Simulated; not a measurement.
# IrTm, a composed functional: a self-consistent calculation at fixed positions

Program: an electronic-structure code (development build), plane waves with its own PAW datasets. The cell is strained, with displaced atoms. It was generated, and needn't be a real material.

## Input

Lengths are in Å, energies in eV and positions fractional. Keys for the starting density, mixing and convergence are left out.

```yaml
crystal:
  lattice:
    - [3.269948, -0.010907, -0.001576]
    - [-0.010907, 3.255298, 0.002411]
    - [-0.001576, 0.002411, 3.255144]
  atoms:
    - { symbol: Ir, position: [0.978672, 0.956341, 0.971236] }
    - { symbol: Tm, position: [0.462257, 0.523359, 0.378896] }
kpoints:
  mp_grid: { grid: [6, 6, 6], shift: [0.0, 0.5, 0.5] }
magnetization:
  spin_polarized: false
scf:
  occupations: { method: cold, width: 0.1048 }
  lower_state_search: "off"
hamiltonian:
  pseudopotentials: { kind: paw }
  xc: { exchange: { rpw86: 0.76, pbe: 0.24 }, correlation: pbesol }
basis:
  ecutwfc: 420
```

## Result

- Free energy: -24985.7478 eV per cell, -12492.8739 eV per atom (its zero depends on the PAW datasets)
- Energy extrapolated to zero smearing: -24985.7589 eV per cell
- Valence electrons: 40
- k-points at the start of the run: 108
- Spin: not polarised

Electrons near each atom are the smooth valence density's integral over a sphere (radii in Å: Ir 1.40, Tm 1.40). The spheres may overlap, only waves up to 11 Å⁻¹ are summed, and the values aren't ionic charges.

| Atom | Electrons |
|---|---|
| Ir 1 | 16.17 |
| Tm 2 | 21.39 |

Long-wave Fourier components of the smooth valence density, as its integral over the cell times exp(-iG·r), in electrons:

| h k l | d, Å | Re | Im |
|---|---|---|---|
| 1 0 0 | 3.270 | -5.34 | -2.45 |
| 0 1 0 | 3.255 | -5.98 | 5.37 |
| 0 0 1 | 3.255 | -1.35 | -9.51 |
| 1 -1 0 | 2.315 | 19.4 | 3.90 |
| 1 0 -1 | 2.308 | 18.6 | -6.90 |
| 1 0 1 | 2.306 | 14.0 | 13.2 |
| 0 1 1 | 2.304 | 17.2 | 10.7 |
| 0 1 -1 | 2.300 | 15.2 | -9.62 |
| 1 1 0 | 2.299 | 19.6 | 4.04 |
| 1 -1 -1 | 1.888 | -5.34 | 2.42 |
| 1 -1 1 | 1.885 | 0.52 | -9.70 |
| 1 1 1 | 1.878 | -2.99 | -5.37 |
| 1 1 -1 | 1.878 | -3.63 | 7.85 |
| 2 0 0 | 1.635 | 11.6 | 5.11 |

This state isn't known to be the ground state.
